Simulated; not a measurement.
# VBa7O8, LDA: a self-consistent calculation at fixed positions

Program: an electronic-structure code (development build), plane waves with its own PAW datasets. The cell is a crystal's, with a point defect. It was generated, and needn't be a real material.

## Input

Lengths are in Å, energies in eV and positions fractional. Keys for the starting density, mixing and convergence are left out.

```yaml
crystal:
  lattice:
    - [0.0, 5.61494531, 5.61494531]
    - [5.61494531, 0.0, 5.61494531]
    - [5.61494531, 5.61494531, 0.0]
  atoms:
    - { symbol: V, position: [0.0, 0.0, 0.0], spin: 3.0 }
    - { symbol: Ba, position: [0.0, 0.0, 0.5] }
    - { symbol: Ba, position: [0.0, 0.5, 0.0] }
    - { symbol: Ba, position: [0.0, 0.5, 0.5] }
    - { symbol: Ba, position: [0.5, 0.0, 0.0] }
    - { symbol: Ba, position: [0.5, 0.0, 0.5] }
    - { symbol: Ba, position: [0.5, 0.5, 0.0] }
    - { symbol: Ba, position: [0.5, 0.5, 0.5] }
    - { symbol: O, position: [0.25, 0.25, 0.25] }
    - { symbol: O, position: [0.25, 0.25, 0.75] }
    - { symbol: O, position: [0.25, 0.75, 0.25] }
    - { symbol: O, position: [0.25, 0.75, 0.75] }
    - { symbol: O, position: [0.75, 0.25, 0.25] }
    - { symbol: O, position: [0.75, 0.25, 0.75] }
    - { symbol: O, position: [0.75, 0.75, 0.25] }
    - { symbol: O, position: [0.75, 0.75, 0.75] }
kpoints:
  mp_grid: { grid: [3, 3, 3], shift: [0.0, 0.0, 0.0] }
magnetization:
  spin_polarized: true
scf:
  occupations: { method: fermi_dirac, width: 0.056 }
hamiltonian:
  pseudopotentials: { kind: paw }
  xc: lda
basis:
  ecutwfc: 420
```

## Result

- Free energy: -47774.3601 eV per cell, -2985.8975 eV per atom (its zero depends on the PAW datasets)
- Energy extrapolated to zero smearing: -47774.3596 eV per cell
- Valence electrons: 131
- k-points at the start of the run: 4
- Spin: collinear
- Total spin moment of the cell: about 3.0 μB

Electrons near each atom are the smooth valence density's integral over a sphere (radii in Å: V 1.40, Ba 1.40, O 0.95). The spheres may overlap, only waves up to 11 Å⁻¹ are summed, and the values aren't ionic charges. The spin moments are the program's own, from other spheres that don't overlap.

| Atom | Electrons | Spin moment, μB |
|---|---|---|
| V 1 | 11.38 | 2.71 |
| Ba 2 | 7.38 | 0.00 |
| Ba 3 | 7.38 | 0.00 |
| Ba 4 | 7.38 | 0.00 |
| Ba 5 | 7.38 | 0.00 |
| Ba 6 | 7.38 | 0.00 |
| Ba 7 | 7.38 | 0.00 |
| Ba 8 | 7.38 | -0.01 |
| O 9 | 5.53 | 0.00 |
| O 10 | 5.49 | -0.04 |
| O 11 | 5.49 | -0.04 |
| O 12 | 5.49 | -0.04 |
| O 13 | 5.49 | -0.04 |
| O 14 | 5.49 | -0.04 |
| O 15 | 5.49 | -0.04 |
| O 16 | 5.53 | 0.00 |

Long-wave Fourier components of the smooth valence density, as its integral over the cell times exp(-iG·r), in electrons:

| h k l | d, Å | Re | Im |
|---|---|---|---|
| 0 0 1 | 6.484 | 3.89 | 0.00 |
| 0 1 0 | 6.484 | 3.89 | 0.00 |
| 1 0 0 | 6.484 | 3.89 | 0.00 |
| 1 1 1 | 6.484 | 3.89 | 0.00 |
| 0 1 1 | 5.615 | 3.92 | 0.00 |
| 1 0 1 | 5.615 | 3.92 | 0.00 |
| 1 1 0 | 5.615 | 3.92 | 0.00 |
| 0 1 -1 | 3.970 | 4.52 | 0.00 |
| 1 0 -1 | 3.970 | 4.52 | 0.00 |
| 1 1 2 | 3.970 | 4.52 | 0.00 |
| 1 2 1 | 3.970 | 4.52 | 0.00 |
| 1 -1 0 | 3.970 | 4.52 | 0.00 |
| 2 1 1 | 3.970 | 4.52 | 0.00 |
| 0 1 2 | 3.386 | 4.70 | 0.00 |

This state isn't known to be the ground state.
